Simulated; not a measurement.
# Bi2Na6, HSE06: a self-consistent calculation at fixed positions

Program: an electronic-structure code (development build), plane waves with its own PAW datasets. The cell is a known structure type with other elements put in, at an estimated volume. It was generated, and needn't be a real material.

## Input

Lengths are in Å, energies in eV and positions fractional. Keys for the starting density, mixing and convergence are left out.

```yaml
crystal:
  lattice:
    - [3.148592, 5.453515, 0.0]
    - [-3.148592, 5.453515, 0.0]
    - [0.0, -3.635677, 5.786103]
  atoms:
    - { symbol: Bi, position: [0.1667, 0.1667, 0.5001] }
    - { symbol: Bi, position: [0.8333, 0.8333, 0.4999] }
    - { symbol: Na, position: [0.422, 0.0785, 0.2415] }
    - { symbol: Na, position: [0.741, 0.422, 0.2415] }
    - { symbol: Na, position: [0.0785, 0.741, 0.2415] }
    - { symbol: Na, position: [0.578, 0.9215, 0.7585] }
    - { symbol: Na, position: [0.259, 0.578, 0.7585] }
    - { symbol: Na, position: [0.9215, 0.259, 0.7585] }
kpoints:
  mp_grid: { grid: [2, 2, 2], shift: [0, 0, 0] }
magnetization:
  spin_polarized: false
scf:
  occupations: { method: fermi_dirac, width: 0.0107 }
hamiltonian:
  pseudopotentials: { kind: paw }
  xc: hse06
basis:
  ecutwfc: 420
```

## Result

The hybrid ran on the mesh above. Its free energy and density were then corrected to a 4×4×3 mesh, by adding the change that a PBE run showed between the two meshes.

- Free energy: -33715.1095 eV per cell, -4214.3887 eV per atom (its zero depends on the PAW datasets)
- Valence electrons: 84
- k-points at the start of the run: 4
- Spin: not polarised

Electrons near each atom are the smooth valence density's integral over a sphere (radii in Å: Bi 1.40, Na 1.40). The spheres may overlap, only waves up to 11 Å⁻¹ are summed, and the values aren't ionic charges.

| Atom | Electrons |
|---|---|
| Bi 1 | 13.18 |
| Bi 2 | 13.18 |
| Na 3 | 8.56 |
| Na 4 | 8.57 |
| Na 5 | 8.56 |
| Na 6 | 8.56 |
| Na 7 | 8.57 |
| Na 8 | 8.56 |

Long-wave Fourier components of the smooth valence density, as its integral over the cell times exp(-iG·r), in electrons:

| h k l | d, Å | Re | Im |
|---|---|---|---|
| 0 0 1 | 5.786 | -22.5 | 0.00 |
| 1 0 0 | 5.203 | 11.1 | 0.00 |
| 1 1 -1 | 5.203 | 11.2 | 0.00 |
| 0 1 0 | 5.203 | 11.1 | 0.00 |
| 1 1 0 | 4.618 | -12.2 | 0.00 |
| 1 0 -1 | 4.618 | -12.2 | 0.00 |
| 0 1 -1 | 4.618 | -12.2 | 0.00 |
| 0 1 1 | 3.396 | -8.18 | 0.00 |
| 1 0 1 | 3.396 | -8.19 | 0.00 |
| 1 1 -2 | 3.396 | -8.17 | 0.00 |
| 2 1 -1 | 3.149 | -3.50 | 0.00 |
| 1 2 -1 | 3.149 | -3.50 | 0.00 |
| 1 -1 0 | 3.149 | -3.47 | 0.00 |
| 0 1 -2 | 2.929 | 8.24 | 0.00 |

This state isn't known to be the ground state.
